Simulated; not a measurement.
# S4Al2Cu2, r2SCAN +U: a self-consistent calculation at fixed positions

Program: an electronic-structure code (development build), plane waves with its own PAW datasets. The cell matches entry 1542201 of the Crystallography Open Database, at 1.025 times its volume per atom.

## Input

Lengths are in Å, energies in eV and positions fractional. Keys for the starting density, mixing and convergence are left out.

```yaml
crystal:
  lattice:
    - [-2.67811, 2.67811, 5.2533709]
    - [2.67811, -2.67811, 5.2533709]
    - [2.67811, 2.67811, -5.2533709]
  atoms:
    - { symbol: S, position: [0.375, 0.395, 0.52] }
    - { symbol: S, position: [0.605, 0.125, 0.98] }
    - { symbol: S, position: [0.875, 0.855, 0.48] }
    - { symbol: S, position: [0.145, 0.625, 0.02] }
    - { symbol: Al, position: [0.5, 0.5, 0.0] }
    - { symbol: Al, position: [0.25, 0.75, 0.5] }
    - { symbol: Cu, position: [0.0, 0.0, 0.0] }
    - { symbol: Cu, position: [0.75, 0.25, 0.5] }
kpoints:
  mp_grid: { grid: [4, 4, 5], shift: [0.0, 0.0, 0.0] }
magnetization:
  spin_polarized: true
scf:
  occupations: { method: fermi_dirac }
hamiltonian:
  pseudopotentials: { kind: paw }
  xc: r2scan
  hubbard:
    projectors: all-electron-ortho-atomic
    sites: [{ species: Cu, l: d, u_eff: 5.18 }]
basis:
  ecutwfc: 500
```

## Result

- Free energy: -17973.5934 eV per cell, -2246.6992 eV per atom (its zero depends on the PAW datasets)
- Energy extrapolated to zero smearing: -17973.5934 eV per cell
- Valence electrons: 68
- k-points at the start of the run: 27
- Spin: collinear, with every site's spin moment under 0.01 μB

Electrons near each atom are the smooth valence density's integral over a sphere (radii in Å: S 1.32, Al 1.40, Cu 1.40). The spheres may overlap, only waves up to 11 Å⁻¹ are summed, and the values aren't ionic charges.

| Atom | Electrons |
|---|---|
| S 1 | 5.57 |
| S 2 | 5.57 |
| S 3 | 5.57 |
| S 4 | 5.57 |
| Al 5 | 2.54 |
| Al 6 | 2.54 |
| Cu 7 | 18.65 |
| Cu 8 | 18.65 |

Long-wave Fourier components of the smooth valence density, as its integral over the cell times exp(-iG·r), in electrons:

| h k l | d, Å | Re | Im |
|---|---|---|---|
| 0 1 0 | 4.772 | 14.7 | -14.7 |
| 0 1 -1 | 4.772 | 14.7 | 14.7 |
| 1 0 0 | 4.772 | 14.7 | 14.7 |
| 1 0 -1 | 4.772 | 14.7 | -14.7 |
| 0 2 -1 | 3.072 | 30.5 | -11.0 |
| 1 1 0 | 3.072 | 30.5 | 11.0 |
| 1 1 -2 | 3.072 | 30.5 | 11.0 |
| 2 0 -1 | 3.072 | 30.5 | -11.0 |
| 1 2 -2 | 2.931 | 14.6 | -14.6 |
| 1 2 -1 | 2.931 | 14.6 | 14.6 |
| 2 1 -2 | 2.931 | 14.6 | 14.6 |
| 2 1 -1 | 2.931 | 14.6 | -14.6 |
| 1 -1 1 | 2.678 | 19.9 | 0.00 |
| 1 -1 -1 | 2.678 | 19.9 | 0.00 |

This state isn't known to be the ground state.
